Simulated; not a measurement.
# Np2, PBE: a self-consistent calculation at fixed positions

Program: an electronic-structure code (development build), plane waves with its own PAW datasets. The cell matches entry 9008547 of the Crystallography Open Database, at 1.001 times its volume per atom.

## Input

Lengths are in Å, energies in eV and positions fractional. Keys for the starting density, mixing and convergence are left out.

```yaml
crystal:
  lattice:
    - [0.0, 0.0, 3.52070625]
    - [-3.52070625, 3.52070625, 0.0]
    - [1.76035313, 1.76035313, -1.76035313]
  atoms:
    - { symbol: Np, position: [0.0, 0.0, 0.0], spin: 3.0 }
    - { symbol: Np, position: [0.5, 0.5, 0.0], spin: -3.0 }
kpoints:
  mp_grid: { grid: [6, 4, 7], shift: [0.0, 0.0, 0.5] }
magnetization:
  spin_polarized: true
scf:
  occupations: { method: fermi_dirac }
hamiltonian:
  pseudopotentials: { kind: paw }
  xc: pbe
basis:
  ecutwfc: 420
```

## Result

- Free energy: -29128.4964 eV per cell, -14564.2482 eV per atom (its zero depends on the PAW datasets)
- Energy extrapolated to zero smearing: -29128.3784 eV per cell
- Valence electrons: 30
- k-points at the start of the run: 66
- Spin: collinear
- Total spin moment of the cell: about 0.0 μB

Electrons near each atom are the smooth valence density's integral over a sphere (radii in Å: Np 1.40). The spheres may overlap, only waves up to 11 Å⁻¹ are summed, and the values aren't ionic charges. The spin moments are the program's own, from other spheres that don't overlap.

| Atom | Electrons | Spin moment, μB |
|---|---|---|
| Np 1 | 12.52 | 2.76 |
| Np 2 | 12.52 | -2.76 |

Long-wave Fourier components of the smooth valence density, as the integral over the cell of the density times exp(-iG·r), in electrons:

| h k l | d, Å | Re | Im |
|---|---|---|---|
| 0 0 1 | 2.490 | 9.36 | 0.00 |
| 1 1 -1 | 2.490 | 9.38 | 0.00 |
| 1 1 0 | 2.490 | 9.38 | 0.00 |
| 1 -1 0 | 2.490 | 9.38 | 0.00 |
| 1 -1 -1 | 2.490 | 9.38 | 0.00 |
| 0 2 0 | 2.490 | 9.35 | 0.00 |
| 0 2 -1 | 1.760 | 3.60 | 0.00 |
| 0 2 1 | 1.760 | 3.60 | 0.00 |
| 2 0 -1 | 1.760 | 3.60 | 0.00 |
| 1 1 1 | 1.437 | 1.24 | 0.00 |
| 1 1 -2 | 1.437 | 1.25 | 0.00 |
| 1 -1 1 | 1.437 | 1.24 | 0.00 |
| 1 -1 -2 | 1.437 | 1.25 | 0.00 |
| 2 0 0 | 1.437 | 1.26 | 0.00 |

This state isn't known to be the ground state. An open f shell has many self-consistent states, and a run often ends in a higher one.
